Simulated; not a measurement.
# Si2Dy2Al3, PBE: a self-consistent calculation at fixed positions

Program: an electronic-structure code (development build), plane waves with its own PAW datasets. The cell is strained, with displaced atoms. It was generated, and needn't be a real material.

## Input

Lengths are in Å, energies in eV and positions fractional. Keys for the starting density, mixing and convergence are left out.

```yaml
crystal:
  lattice:
    - [-0.001819, 4.015966, -0.098192]
    - [4.981173, -2.010274, 0.081192]
    - [1.196371, 0.156865, -6.742861]
  atoms:
    - { symbol: Si, position: [0.126555, 0.197537, 0.357655] }
    - { symbol: Si, position: [0.914709, 0.797499, 0.664246] }
    - { symbol: Dy, position: [0.614158, 0.251104, 0.664568] }
    - { symbol: Dy, position: [0.370851, 0.740163, 0.319832] }
    - { symbol: Al, position: [0.076298, 0.971626, 0.026421] }
    - { symbol: Al, position: [0.301528, 0.614851, 0.821206] }
    - { symbol: Al, position: [0.744383, 0.391531, 0.117743] }
kpoints:
  mp_grid: { grid: [5, 4, 3], shift: [0.5, 0.5, 0.0] }
magnetization:
  spin_polarized: false
scf:
  occupations: { method: fermi_dirac }
  lower_state_search: "off"
hamiltonian:
  pseudopotentials: { kind: paw }
  xc: pbe
basis:
  ecutwfc: 420
```

## Result

- Free energy: -24090.2645 eV per cell, -3441.4664 eV per atom (its zero depends on the PAW datasets)
- Energy extrapolated to zero smearing: -24089.5204 eV per cell
- Valence electrons: 57
- k-points at the start of the run: 30
- Spin: not polarised

Electrons near each atom are the smooth valence density's integral over a sphere (radii in Å: Si 1.40, Dy 1.40, Al 1.40). The spheres may overlap, only waves up to 11 Å⁻¹ are summed, and the values aren't ionic charges.

| Atom | Electrons |
|---|---|
| Si 1 | 3.44 |
| Si 2 | 3.56 |
| Dy 3 | 18.04 |
| Dy 4 | 18.04 |
| Al 5 | 2.06 |
| Al 6 | 2.28 |
| Al 7 | 2.06 |

Long-wave Fourier components of the smooth valence density, as its integral over the cell times exp(-iG·r), in electrons:

| h k l | d, Å | Re | Im |
|---|---|---|---|
| 0 0 1 | 6.745 | -15.6 | -0.42 |
| 0 1 0 | 4.909 | -0.52 | 0.34 |
| 0 1 1 | 4.332 | 22.5 | 1.94 |
| 1 -1 0 | 3.726 | -16.6 | -1.35 |
| 1 0 0 | 3.703 | -17.5 | -1.83 |
| 0 1 -1 | 3.685 | -21.8 | 1.07 |
| 1 0 1 | 3.404 | -8.60 | -0.59 |
| 0 0 2 | 3.372 | -16.1 | -1.82 |
| 1 -1 -1 | 3.289 | -10.8 | -0.06 |
| 1 -1 1 | 3.235 | 24.8 | 1.17 |
| 1 0 -1 | 3.108 | 24.4 | 0.14 |
| 0 1 2 | 3.028 | -18.5 | -3.05 |
| 1 0 2 | 2.639 | 23.1 | 3.02 |
| 0 1 -2 | 2.584 | 18.1 | -1.65 |

This state isn't known to be the ground state.
